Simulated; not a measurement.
# Ge4Cu2Be4, PBE: a self-consistent calculation at fixed positions

Program: an electronic-structure code (development build), plane waves with its own PAW datasets. The cell is a known structure type with other elements put in, at an estimated volume. It was generated, and needn't be a real material.

## Input

Lengths are in Å, energies in eV and positions fractional. Keys for the starting density, mixing and convergence are left out.

```yaml
crystal:
  lattice:
    - [3.738131, 0.0, 0.0]
    - [0.0, 3.738131, 0.0]
    - [0.0, 0.0, 9.224444]
  atoms:
    - { symbol: Ge, position: [0.25, 0.25, 0.368] }
    - { symbol: Ge, position: [0.75, 0.75, 0.632] }
    - { symbol: Cu, position: [0.25, 0.25, 0.749] }
    - { symbol: Cu, position: [0.75, 0.75, 0.251] }
    - { symbol: Be, position: [0.25, 0.25, 0.108] }
    - { symbol: Be, position: [0.75, 0.75, 0.892] }
    - { symbol: Ge, position: [0.75, 0.25, 0.0] }
    - { symbol: Ge, position: [0.25, 0.75, 0.0] }
    - { symbol: Be, position: [0.75, 0.25, 0.5] }
    - { symbol: Be, position: [0.25, 0.75, 0.5] }
kpoints:
  mp_grid: { grid: [5, 5, 2], shift: [0.5, 0.5, 0.0] }
magnetization:
  spin_polarized: false
scf:
  occupations: { method: fermi_dirac }
  lower_state_search: "off"
hamiltonian:
  pseudopotentials: { kind: paw }
  xc: pbe
basis:
  ecutwfc: 420
```

## Result

- Free energy: -30794.5572 eV per cell, -3079.4557 eV per atom (its zero depends on the PAW datasets)
- Energy extrapolated to zero smearing: -30794.4889 eV per cell
- Valence electrons: 102
- k-points at the start of the run: 12
- Spin: not polarised

Electrons near each atom are the smooth valence density's integral over a sphere (radii in Å: Ge 1.40, Cu 1.40, Be 1.31). The spheres may overlap, only waves up to 11 Å⁻¹ are summed, and the values aren't ionic charges.

| Atom | Electrons |
|---|---|
| Ge 1 | 13.27 |
| Ge 2 | 13.27 |
| Cu 3 | 18.23 |
| Cu 4 | 18.23 |
| Be 5 | 2.68 |
| Be 6 | 2.68 |
| Ge 7 | 13.66 |
| Ge 8 | 13.66 |
| Be 9 | 2.23 |
| Be 10 | 2.23 |

Long-wave Fourier components of the smooth valence density, as its integral over the cell times exp(-iG·r), in electrons:

| h k l | d, Å | Re | Im |
|---|---|---|---|
| 0 0 1 | 9.224 | 7.63 | 0.00 |
| 0 0 2 | 4.612 | -9.29 | 0.00 |
| 0 1 1 | 3.465 | 14.3 | 0.00 |
| 0 1 -1 | 3.465 | -14.3 | 0.00 |
| 1 0 1 | 3.465 | 14.3 | 0.00 |
| 1 0 -1 | 3.465 | -14.3 | 0.00 |
| 0 0 3 | 3.075 | 33.9 | 0.00 |
| 0 1 2 | 2.904 | 17.4 | 0.00 |
| 0 1 -2 | 2.904 | -17.4 | 0.00 |
| 1 0 2 | 2.904 | 17.4 | 0.00 |
| 1 0 -2 | 2.904 | -17.4 | 0.00 |
| 1 1 0 | 2.643 | -27.4 | 0.00 |
| 1 -1 0 | 2.643 | 27.4 | 0.00 |
| 1 1 1 | 2.541 | 28.2 | 0.00 |

This state isn't known to be the ground state.
